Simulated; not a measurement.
# CrP, PBE +U: a self-consistent calculation at fixed positions

Program: an electronic-structure code (development build), plane waves with its own PAW datasets. The cell is a known structure type with other elements put in, at an estimated volume. It was generated, and needn't be a real material.

## Input

Lengths are in Å, energies in eV and positions fractional. Keys for the starting density, mixing and convergence are left out.

```yaml
crystal:
  lattice:
    - [0.0, 2.51334191, 2.51334191]
    - [2.51334191, 0.0, 2.51334191]
    - [2.51334191, 2.51334191, 0.0]
  atoms:
    - { symbol: Cr, position: [0.0, 0.0, 0.0], spin: -1.14 }
    - { symbol: P, position: [0.5, 0.5, 0.5], spin: 0.6 }
kpoints:
  mp_grid: { grid: [6, 6, 6], shift: [0.0, 0.0, 0.0] }
magnetization:
  spin_polarized: true
scf:
  occupations: { method: fermi_dirac }
hamiltonian:
  pseudopotentials: { kind: paw }
  xc: pbe
  hubbard:
    projectors: all-electron-ortho-atomic
    sites: [{ species: Cr, l: d, u_eff: 3.6 }]
basis:
  ecutwfc: 420
```

## Result

- Free energy: -4131.6124 eV per cell, -2065.8062 eV per atom (its zero depends on the PAW datasets)
- Valence electrons: 19
- Spin: collinear
- Total spin moment of the cell: about -3.1 μB

Electrons near each atom are the smooth valence density's integral over a sphere (radii in Å: Cr 1.40, P 1.39). The spheres may overlap, only waves up to 11 Å⁻¹ are summed, and the values aren't ionic charges. The spin moments are the program's own, from other spheres that don't overlap.

| Atom | Electrons | Spin moment, μB |
|---|---|---|
| Cr 1 | 13.27 | -3.21 |
| P 2 | 4.69 | 0.37 |

Eigenvalues of the Hubbard occupation matrices (spin up; spin down):

- Cr 1 3d: 0.06 0.06 0.06 0.23 0.23; 0.67 0.67 0.98 0.98 0.98

Long-wave Fourier components of the smooth valence density, as the integral over the cell of the density times exp(-iG·r), in electrons:

| h k l | d, Å | Re | Im |
|---|---|---|---|
| 0 0 1 | 2.902 | 7.50 | 0.00 |
| 0 1 0 | 2.902 | 7.50 | 0.00 |
| 1 0 0 | 2.902 | 7.50 | 0.00 |
| 1 1 1 | 2.902 | 7.50 | 0.00 |
| 0 1 1 | 2.513 | 9.32 | 0.00 |
| 1 0 1 | 2.513 | 9.32 | 0.00 |
| 1 1 0 | 2.513 | 9.32 | 0.00 |
| 0 1 -1 | 1.777 | 5.84 | 0.00 |
| 1 0 -1 | 1.777 | 5.84 | 0.00 |
| 1 1 2 | 1.777 | 5.84 | 0.00 |
| 1 -1 0 | 1.777 | 5.84 | 0.00 |
| 1 2 1 | 1.777 | 5.84 | 0.00 |
| 2 1 1 | 1.777 | 5.84 | 0.00 |
| 0 1 2 | 1.516 | 4.81 | 0.00 |

This state isn't known to be the ground state.
